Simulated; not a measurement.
# Cr2Cl4, PBE +U: a self-consistent calculation at fixed positions

Program: an electronic-structure code (development build), plane waves with its own PAW datasets. The cell is a known structure type with other elements put in, at an estimated volume. It was generated, and needn't be a real material.

## Input

Lengths are in Å, energies in eV and positions fractional. Keys for the starting density, mixing and convergence are left out.

```yaml
crystal:
  lattice:
    - [5.92897903, 0.0, 0.0]
    - [0.0, 5.92897903, 0.0]
    - [0.0, 0.0, 3.89742431]
  atoms:
    - { symbol: Cr, position: [0.0, 0.0, 0.0], spin: 4.0 }
    - { symbol: Cr, position: [0.5, 0.5, 0.5], spin: 4.0 }
    - { symbol: Cl, position: [0.304, 0.304, 0.0] }
    - { symbol: Cl, position: [0.696, 0.696, 0.0] }
    - { symbol: Cl, position: [0.804, 0.196, 0.5] }
    - { symbol: Cl, position: [0.196, 0.804, 0.5] }
kpoints:
  mp_grid: { grid: [3, 3, 5], shift: [0.5, 0.5, 0.0] }
magnetization:
  spin_polarized: true
scf:
  occupations: { method: fermi_dirac, width: 0.0147 }
hamiltonian:
  pseudopotentials: { kind: paw }
  xc: pbe
  hubbard:
    projectors: all-electron-ortho-atomic
    sites: [{ species: Cr, l: d, u_eff: 5.44 }]
basis:
  ecutwfc: 420
```

## Result

- Free energy: -11075.3613 eV per cell, -1845.8936 eV per atom (its zero depends on the PAW datasets)
- Energy extrapolated to zero smearing: -11075.3613 eV per cell
- Valence electrons: 56
- k-points at the start of the run: 23 (the crystal's symmetry wasn't imposed)
- Spin: collinear
- Total spin moment of the cell: about 8.0 μB

Electrons near each atom are the smooth valence density's integral over a sphere (radii in Å: Cr 1.40, Cl 1.28). The spheres may overlap, only waves up to 11 Å⁻¹ are summed, and the values aren't ionic charges. The spin moments are the program's own, from other spheres that don't overlap.

| Atom | Electrons | Spin moment, μB |
|---|---|---|
| Cr 1 | 12.79 | 3.60 |
| Cr 2 | 12.79 | 3.60 |
| Cl 3 | 6.27 | -0.03 |
| Cl 4 | 6.27 | -0.03 |
| Cl 5 | 6.27 | -0.03 |
| Cl 6 | 6.27 | -0.03 |

Long-wave Fourier components of the smooth valence density, as the integral over the cell of the density times exp(-iG·r), in electrons:

| h k l | d, Å | Re | Im |
|---|---|---|---|
| 1 1 0 | 4.192 | 24.0 | 0.00 |
| 1 -1 0 | 4.192 | 24.0 | 0.00 |
| 0 1 1 | 3.257 | 14.3 | 0.00 |
| 0 1 -1 | 3.257 | 14.2 | 0.00 |
| 1 0 1 | 3.257 | 14.3 | 0.00 |
| 1 0 -1 | 3.257 | 14.2 | 0.00 |
| 0 2 0 | 2.965 | 7.80 | 0.00 |
| 2 0 0 | 2.965 | 7.80 | 0.00 |
| 1 1 1 | 2.854 | -11.7 | 0.00 |
| 1 1 -1 | 2.854 | -11.7 | 0.00 |
| 1 -1 1 | 2.854 | 11.7 | 0.00 |
| 1 -1 -1 | 2.854 | 11.7 | 0.00 |
| 1 2 0 | 2.651 | 6.75 | 0.00 |
| 1 -2 0 | 2.651 | -6.75 | 0.00 |

This state isn't known to be the ground state.
